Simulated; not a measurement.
# SnSrLi2Se4, r2SCAN: a self-consistent calculation at fixed positions

Program: an electronic-structure code (development build), plane waves with its own PAW datasets. The cell is a known structure type with other elements put in, then strained and with its atoms displaced. It was generated, and needn't be a real material.

## Input

Lengths are in Å, energies in eV and positions fractional. Keys for the starting density, mixing and convergence are left out.

```yaml
crystal:
  lattice:
    - [-3.660345, 3.511846, 4.145074]
    - [3.533813, -3.544986, 4.066532]
    - [3.644841, 3.529482, -4.172945]
  atoms:
    - { symbol: Sn, position: [0.028662, 0.001469, 0.046872] }
    - { symbol: Sr, position: [0.496307, 0.481585, 0.991933] }
    - { symbol: Li, position: [0.261908, 0.768535, 0.517261] }
    - { symbol: Li, position: [0.749254, 0.288784, 0.507559] }
    - { symbol: Se, position: [0.067722, 0.060307, 0.416927] }
    - { symbol: Se, position: [0.970084, 0.383796, 0.995029] }
    - { symbol: Se, position: [0.63292, 0.644758, 0.596363] }
    - { symbol: Se, position: [0.373468, 0.968757, 0.981434] }
kpoints:
  mp_grid: { grid: [4, 4, 4], shift: [0.5, 0.0, 0.0] }
magnetization:
  spin_polarized: false
scf:
  occupations: { method: fermi_dirac, width: 0.0325 }
  lower_state_search: "off"
hamiltonian:
  pseudopotentials: { kind: paw }
  xc: r2scan
basis:
  ecutwfc: 500
```

## Result

- Free energy: -31926.0323 eV per cell, -3990.7540 eV per atom (its zero depends on the PAW datasets)
- Energy extrapolated to zero smearing: -31926.0323 eV per cell
- Valence electrons: 94
- k-points at the start of the run: 32
- Spin: not polarised

Electrons near each atom are the smooth valence density's integral over a sphere (radii in Å: Sn 1.40, Sr 1.40, Li 1.40, Se 1.40). The spheres may overlap, only waves up to 11 Å⁻¹ are summed, and the values aren't ionic charges.

| Atom | Electrons |
|---|---|
| Sn 1 | 12.50 |
| Sr 2 | 7.93 |
| Li 3 | 2.69 |
| Li 4 | 2.61 |
| Se 5 | 15.35 |
| Se 6 | 15.05 |
| Se 7 | 15.10 |
| Se 8 | 15.13 |

Long-wave Fourier components of the smooth valence density, as its integral over the cell times exp(-iG·r), in electrons:

| h k l | d, Å | Re | Im |
|---|---|---|---|
| 1 0 -1 | 5.486 | 12.6 | 3.09 |
| 0 1 -1 | 5.366 | 12.0 | 1.46 |
| 0 1 0 | 5.324 | 11.5 | -1.64 |
| 1 0 0 | 5.323 | 11.0 | -4.96 |
| 1 -1 0 | 5.037 | 17.6 | -3.46 |
| 0 0 1 | 5.014 | 17.2 | 0.60 |
| 1 1 -1 | 4.104 | -13.1 | 6.47 |
| 1 -1 -1 | 3.588 | -22.3 | 1.07 |
| 1 -1 1 | 3.521 | -23.2 | -5.42 |
| 1 1 -2 | 3.219 | 7.47 | -30.1 |
| 2 0 -1 | 3.206 | 21.4 | 35.9 |
| 0 2 -1 | 3.158 | 21.8 | 37.8 |
| 1 1 0 | 3.135 | 9.61 | -39.3 |
| 2 -1 -1 | 3.008 | 0.95 | 22.3 |

This state isn't known to be the ground state.
